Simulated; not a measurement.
# Ru2F6, PBE with spin-orbit coupling: a self-consistent calculation at fixed positions

Program: an electronic-structure code (development build), plane waves with its own PAW datasets. The cell is strained, with displaced atoms. It was generated, and needn't be a real material.

## Input

Lengths are in Å, energies in eV and positions fractional. Keys for the starting density, mixing and convergence are left out.

```yaml
crystal:
  lattice:
    - [0.000753, -2.726628, 3.977926]
    - [2.216528, -1.547436, -3.957539]
    - [3.02703, 1.540095, 3.953532]
  atoms:
    - { symbol: Ru, position: [0.98619, 0.994022, 0.010407], spin: 2, spin_axis: [0.58078, 0.29549, 0.75854] }
    - { symbol: Ru, position: [0.470758, 0.465478, 0.494132], spin: 2, spin_axis: [0.58078, 0.29549, 0.75854] }
    - { symbol: F, position: [0.41957, 0.901878, 0.749224] }
    - { symbol: F, position: [0.078554, 0.225764, 0.763106] }
    - { symbol: F, position: [0.740193, 0.593055, 0.737704] }
    - { symbol: F, position: [0.599333, 0.105926, 0.246627] }
    - { symbol: F, position: [0.893699, 0.751633, 0.279028] }
    - { symbol: F, position: [0.274015, 0.418964, 0.245656] }
kpoints:
  mp_grid: { grid: [5, 5, 4], shift: [0.5, 0.5, 0.5] }
magnetization:
  noncollinear: true
  spin_orbit: true
scf:
  occupations: { method: fermi_dirac }
hamiltonian:
  pseudopotentials: { kind: paw_fr }
  xc: pbe
basis:
  ecutwfc: 420
```

## Result

- Free energy: -16605.1457 eV per cell, -2075.6432 eV per atom (its zero depends on the PAW datasets)
- Energy extrapolated to zero smearing: -16605.0743 eV per cell
- Valence electrons: 74
- k-points at the start of the run: 100
- Spin: spinor wavefunctions
- Total spin moment of the cell: about (1.5, 0.7, 0.7) μB

Electrons near each atom are the smooth valence density's integral over a sphere (radii in Å: Ru 1.40, F 0.96). The spheres may overlap, only waves up to 11 Å⁻¹ are summed, and the values aren't ionic charges. The spin moments are the program's own, under a smooth weight round each atom that overlaps its neighbours', so an atom can show some of a neighbour's spin and they needn't add up to the total.

| Atom | Electrons | Spin moment (x, y, z), μB |
|---|---|---|
| Ru 1 | 15.83 | 0.48, 0.20, 0.20 |
| Ru 2 | 16.27 | 0.59, 0.26, 0.25 |
| F 3 | 6.74 | 0.09, 0.04, 0.04 |
| F 4 | 6.84 | 0.14, 0.06, 0.06 |
| F 5 | 6.78 | 0.11, 0.05, 0.05 |
| F 6 | 6.86 | 0.15, 0.07, 0.07 |
| F 7 | 6.77 | 0.10, 0.04, 0.04 |
| F 8 | 6.82 | 0.13, 0.06, 0.06 |

Long-wave Fourier components of the smooth valence density, as its integral over the cell times exp(-iG·r), in electrons:

| h k l | d, Å | Re | Im |
|---|---|---|---|
| 0 0 1 | 4.430 | -0.83 | -1.14 |
| 1 0 0 | 3.987 | -1.24 | 0.46 |
| 0 1 0 | 3.974 | 0.64 | -1.78 |
| 1 -1 1 | 3.964 | -1.42 | 1.34 |
| 1 0 1 | 3.541 | 21.7 | 1.90 |
| 1 -1 0 | 3.537 | 24.1 | 0.62 |
| 0 1 -1 | 3.510 | 23.1 | -0.17 |
| 0 1 1 | 2.605 | 15.4 | 1.24 |
| 1 0 -1 | 2.599 | 15.2 | 0.65 |
| 1 -1 2 | 2.588 | 14.9 | 0.26 |
| 2 -1 1 | 2.411 | 0.65 | 2.43 |
| 1 1 0 | 2.407 | 2.76 | 3.81 |
| 1 -2 1 | 2.396 | -0.31 | -1.17 |
| 1 -1 -1 | 2.247 | 0.06 | 2.69 |

This state isn't known to be the ground state.
